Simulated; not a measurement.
# Y2F2O2, r2SCAN: a self-consistent calculation at fixed positions

Program: an electronic-structure code (development build), plane waves with its own PAW datasets. The cell is strained, with displaced atoms. It was generated, and needn't be a real material.

## Input

Lengths are in Å, energies in eV and positions fractional. Keys for the starting density, mixing and convergence are left out.

```yaml
crystal:
  lattice:
    - [3.724317, -0.00121, -0.000371]
    - [-1.863207, 3.221633, -0.001917]
    - [-1.863123, 1.070255, 6.186669]
  atoms:
    - { symbol: "Y", position: [0.247557, 0.755337, 0.727414] }
    - { symbol: "Y", position: [0.758367, 0.236993, 0.280353] }
    - { symbol: F, position: [0.381597, 0.630783, 0.116157] }
    - { symbol: F, position: [0.634436, 0.371234, 0.884068] }
    - { symbol: O, position: [0.10283, 0.87408, 0.353614] }
    - { symbol: O, position: [0.897579, 0.127444, 0.647429] }
kpoints:
  mp_grid: { grid: [6, 6, 3], shift: [0.5, 0.0, 0.5] }
magnetization:
  spin_polarized: false
scf:
  occupations: { method: fermi_dirac }
  lower_state_search: "off"
hamiltonian:
  pseudopotentials: { kind: paw }
  xc: r2scan
basis:
  ecutwfc: 500
```

## Result

- Free energy: -10490.1587 eV per cell, -1748.3598 eV per atom (its zero depends on the PAW datasets)
- Energy extrapolated to zero smearing: -10490.1587 eV per cell
- Valence electrons: 48
- k-points at the start of the run: 54
- Spin: not polarised

Electrons near each atom are the smooth valence density's integral over a sphere (radii in Å: Y 1.40, F 0.96, O 0.95). The spheres may overlap, only waves up to 11 Å⁻¹ are summed, and the values aren't ionic charges.

| Atom | Electrons |
|---|---|
| Y 1 | 9.06 |
| Y 2 | 9.08 |
| F 3 | 6.80 |
| F 4 | 6.81 |
| O 5 | 5.83 |
| O 6 | 5.83 |

Long-wave Fourier components of the smooth valence density, as the integral over the cell of the density times exp(-iG·r), in electrons:

| h k l | d, Å | Re | Im |
|---|---|---|---|
| 0 0 1 | 6.187 | 0.07 | 0.08 |
| 1 -1 -1 | 3.177 | -0.18 | 0.38 |
| 1 0 0 | 3.175 | 0.13 | 0.39 |
| 0 1 0 | 3.174 | -0.40 | 0.03 |
| 0 0 2 | 3.094 | -11.7 | 0.52 |
| 1 -1 0 | 3.047 | -9.94 | 0.48 |
| 1 0 -1 | 3.046 | -11.2 | -0.03 |
| 0 1 1 | 3.042 | -9.61 | 0.00 |
| 1 -1 -2 | 2.648 | -9.83 | 0.41 |
| 0 1 -1 | 2.648 | -9.82 | 0.51 |
| 1 0 1 | 2.646 | -9.52 | 0.18 |
| 1 -1 1 | 2.435 | 1.45 | -0.41 |
| 1 0 -2 | 2.435 | 2.29 | -0.26 |
| 0 1 2 | 2.431 | 1.61 | -0.02 |

This state isn't known to be the ground state.
